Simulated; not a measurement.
# Li3CaB2, a composed functional: a self-consistent calculation at fixed positions

Program: an electronic-structure code (development build), plane waves with its own PAW datasets. The cell is a known structure type with other elements put in, at an estimated volume, with no exact symmetry. It was generated, and needn't be a real material.

## Input

Lengths are in Å, energies in eV and positions fractional. Keys for the starting density, mixing and convergence are left out.

```yaml
crystal:
  lattice:
    - [5.46073295, -0.02818333, -0.01155687]
    - [-2.75477418, 4.72319568, -0.00157562]
    - [-0.00607697, -0.00446558, 2.86982128]
  atoms:
    - { symbol: Li, position: [0.494985, 0.000786, 0.981176] }
    - { symbol: Li, position: [0.482869, 0.486065, 0.040794] }
    - { symbol: Li, position: [0.982343, 0.490491, 0.990809] }
    - { symbol: Ca, position: [0.989528, 0.999021, 0.486168] }
    - { symbol: B, position: [0.339551, 0.679844, 0.482695] }
    - { symbol: B, position: [0.661724, 0.327206, 0.470004] }
kpoints:
  mp_grid: { grid: [4, 4, 6], shift: [0.0, 0.0, 0.5] }
magnetization:
  spin_polarized: false
scf:
  occupations: { method: fermi_dirac, width: 0.073 }
  lower_state_search: "off"
hamiltonian:
  pseudopotentials: { kind: paw }
  xc:
    exchange: { pbe: { weight: 1.0, kappa: 0.492, mu: 0.2184 } }
    correlation: pbesol
basis:
  ecutwfc: 420
```

## Result

- Free energy: -2734.6393 eV per cell, -455.7732 eV per atom (its zero depends on the PAW datasets)
- Energy extrapolated to zero smearing: -2734.6098 eV per cell
- Valence electrons: 25
- k-points at the start of the run: 48
- Spin: not polarised

Electrons near each atom are the smooth valence density's integral over a sphere (radii in Å: Li 1.40, Ca 1.40, B 1.15). The spheres may overlap, only waves up to 11 Å⁻¹ are summed, and the values aren't ionic charges.

| Atom | Electrons |
|---|---|
| Li 1 | 3.59 |
| Li 2 | 3.49 |
| Li 3 | 3.48 |
| Ca 4 | 8.56 |
| B 5 | 2.42 |
| B 6 | 2.45 |

Long-wave Fourier components of the smooth valence density, as its integral over the cell times exp(-iG·r), in electrons:

| h k l | d, Å | Re | Im |
|---|---|---|---|
| 1 -1 0 | 4.745 | 2.70 | 0.24 |
| 0 1 0 | 4.709 | 3.06 | -0.28 |
| 1 0 0 | 4.703 | 2.64 | 0.45 |
| 0 0 1 | 2.870 | -2.58 | -1.04 |
| 1 -2 0 | 2.734 | 5.53 | 0.39 |
| 2 -1 0 | 2.730 | 5.49 | 0.26 |
| 1 1 0 | 2.709 | 5.43 | 0.29 |
| 1 -1 -1 | 2.458 | -5.52 | 0.60 |
| 1 0 -1 | 2.455 | -5.47 | -0.41 |
| 0 1 -1 | 2.454 | -5.48 | -0.55 |
| 1 -1 1 | 2.453 | -5.56 | -1.38 |
| 0 1 1 | 2.447 | -5.66 | -0.05 |
| 1 0 1 | 2.444 | -5.37 | -0.28 |
| 2 -2 0 | 2.373 | 8.68 | 0.87 |

This state isn't known to be the ground state.
